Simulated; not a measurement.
# Mo2Al2B2, r2SCAN with spin-orbit coupling: a self-consistent calculation at fixed positions

Program: an electronic-structure code (development build), plane waves with its own PAW datasets. The cell matches entry 4343331 of the Crystallography Open Database, at 1.033 times its volume per atom.

## Input

Lengths are in Å, energies in eV and positions fractional. Keys for the starting density, mixing and convergence are left out.

```yaml
crystal:
  lattice:
    - [3.233475, 0.0, 0.0]
    - [1.616737, -7.036575, 0.0]
    - [0.0, 0.0, -3.127333]
  atoms:
    - { symbol: Mo, position: [0.41052, 0.17896, 0.75] }
    - { symbol: Mo, position: [0.58948, 0.82104, 0.25] }
    - { symbol: Al, position: [0.19849, 0.60302, 0.75] }
    - { symbol: Al, position: [0.80151, 0.39698, 0.25] }
    - { symbol: B, position: [0.9662, 0.0676, 0.25] }
    - { symbol: B, position: [0.0338, 0.9324, 0.75] }
kpoints:
  mp_grid: { grid: [6, 3, 6], shift: [0.0, 0.5, 0.0] }
magnetization:
  noncollinear: true
  spin_orbit: true
scf:
  occupations: { method: fermi_dirac }
hamiltonian:
  pseudopotentials: { kind: paw_fr }
  xc: r2scan
basis:
  ecutwfc: 500
```

## Result

- Free energy: -11320.2273 eV per cell, -1886.7045 eV per atom (its zero depends on the PAW datasets)
- Energy extrapolated to zero smearing: -11320.2077 eV per cell
- Valence electrons: 40
- k-points at the start of the run: 40
- Spin: spinor wavefunctions, with every site's spin moment under 0.01 μB

Electrons near each atom are the smooth valence density's integral over a sphere (radii in Å: Mo 1.40, Al 1.40, B 1.15). The spheres may overlap, only waves up to 11 Å⁻¹ are summed, and the values aren't ionic charges.

| Atom | Electrons |
|---|---|
| Mo 1 | 12.93 |
| Mo 2 | 12.93 |
| Al 3 | 2.47 |
| Al 4 | 2.47 |
| B 5 | 3.22 |
| B 6 | 3.22 |

Long-wave Fourier components of the smooth valence density, as its integral over the cell times exp(-iG·r), in electrons:

| h k l | d, Å | Re | Im |
|---|---|---|---|
| 0 1 0 | 7.037 | 11.8 | 0.00 |
| 0 2 0 | 3.518 | -8.55 | 0.00 |
| 1 0 0 | 3.151 | -10.5 | 0.00 |
| 1 1 0 | 3.151 | -10.5 | 0.00 |
| 0 1 1 | 2.858 | 11.7 | 0.00 |
| 0 1 -1 | 2.858 | -11.7 | 0.00 |
| 1 2 0 | 2.662 | 2.95 | 0.00 |
| 1 -1 0 | 2.662 | 2.95 | 0.00 |
| 0 3 0 | 2.345 | -10.3 | 0.00 |
| 0 2 1 | 2.337 | 7.47 | 0.00 |
| 0 2 -1 | 2.337 | -7.47 | 0.00 |
| 1 0 1 | 2.220 | 5.74 | 0.00 |
| 1 0 -1 | 2.220 | -5.74 | 0.00 |
| 1 1 1 | 2.220 | -5.74 | 0.00 |

This state isn't known to be the ground state.
